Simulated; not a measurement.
# Lu2Se4Hg, r2SCAN: a self-consistent calculation at fixed positions

Program: an electronic-structure code (development build), plane waves with its own PAW datasets. The cell is a known structure type with other elements put in, at an estimated volume. It was generated, and needn't be a real material.

## Input

Lengths are in Å, energies in eV and positions fractional. Keys for the starting density, mixing and convergence are left out.

```yaml
crystal:
  lattice:
    - [0.0, 5.963234, 0.0]
    - [5.963234, 0.0, 0.0]
    - [2.981617, 2.981617, -6.013888]
  atoms:
    - { symbol: Lu, position: [0.75, 0.25, 0.5], spin: 0.1429 }
    - { symbol: Se, position: [0.375, 0.375, 0.75], spin: 0.1429 }
    - { symbol: Se, position: [0.625, 0.125, 0.25], spin: 0.1429 }
    - { symbol: Se, position: [0.875, 0.875, 0.75], spin: 0.1429 }
    - { symbol: Se, position: [0.125, 0.625, 0.25], spin: 0.1429 }
    - { symbol: Hg, position: [0.0, 0.0, 0.0], spin: 0.1429 }
    - { symbol: Lu, position: [0.5, 0.5, 0.0], spin: 0.1429 }
kpoints:
  mp_grid: { grid: [4, 4, 3], shift: [0.0, 0.0, 0.0] }
magnetization:
  spin_polarized: true
scf:
  occupations: { method: fermi_dirac, width: 0.0914 }
hamiltonian:
  pseudopotentials: { kind: paw }
  xc: r2scan
basis:
  ecutwfc: 500
total_charge: 1.0
```

## Result

- Free energy: -65243.2135 eV per cell, -9320.4591 eV per atom (its zero depends on the PAW datasets)
- Energy extrapolated to zero smearing: -65243.1276 eV per cell
- Valence electrons: 133
- k-points at the start of the run: 26
- Spin: collinear, with every site's spin moment under 0.01 μB

Electrons near each atom are the smooth valence density's integral over a sphere (radii in Å: Lu 1.40, Se 1.40, Hg 1.40). The spheres may overlap, only waves up to 11 Å⁻¹ are summed, and the values aren't ionic charges.

| Atom | Electrons |
|---|---|
| Lu 1 | 22.98 |
| Se 2 | 15.18 |
| Se 3 | 15.18 |
| Se 4 | 15.18 |
| Se 5 | 15.18 |
| Hg 6 | 18.61 |
| Lu 7 | 22.98 |

Long-wave Fourier components of the smooth valence density, as its integral over the cell times exp(-iG·r), in electrons:

| h k l | d, Å | Re | Im |
|---|---|---|---|
| 0 0 1 | 6.014 | 17.5 | 0.00 |
| 0 1 0 | 5.343 | -4.64 | -21.5 |
| 0 1 1 | 5.343 | -4.64 | 21.5 |
| 1 0 0 | 5.343 | -4.64 | 21.5 |
| 1 0 1 | 5.343 | -4.64 | -21.5 |
| 1 1 1 | 4.217 | 15.3 | 0.00 |
| 1 -1 0 | 4.217 | 15.3 | 0.00 |
| 1 1 0 | 3.453 | 50.7 | 47.6 |
| 1 1 2 | 3.453 | 50.7 | -47.6 |
| 1 -1 1 | 3.453 | 50.7 | 47.6 |
| 1 -1 -1 | 3.453 | 50.7 | -47.6 |
| 0 1 2 | 3.327 | -4.70 | -18.1 |
| 0 1 -1 | 3.327 | -4.70 | 18.1 |
| 1 0 2 | 3.327 | -4.70 | 18.1 |

This state isn't known to be the ground state.
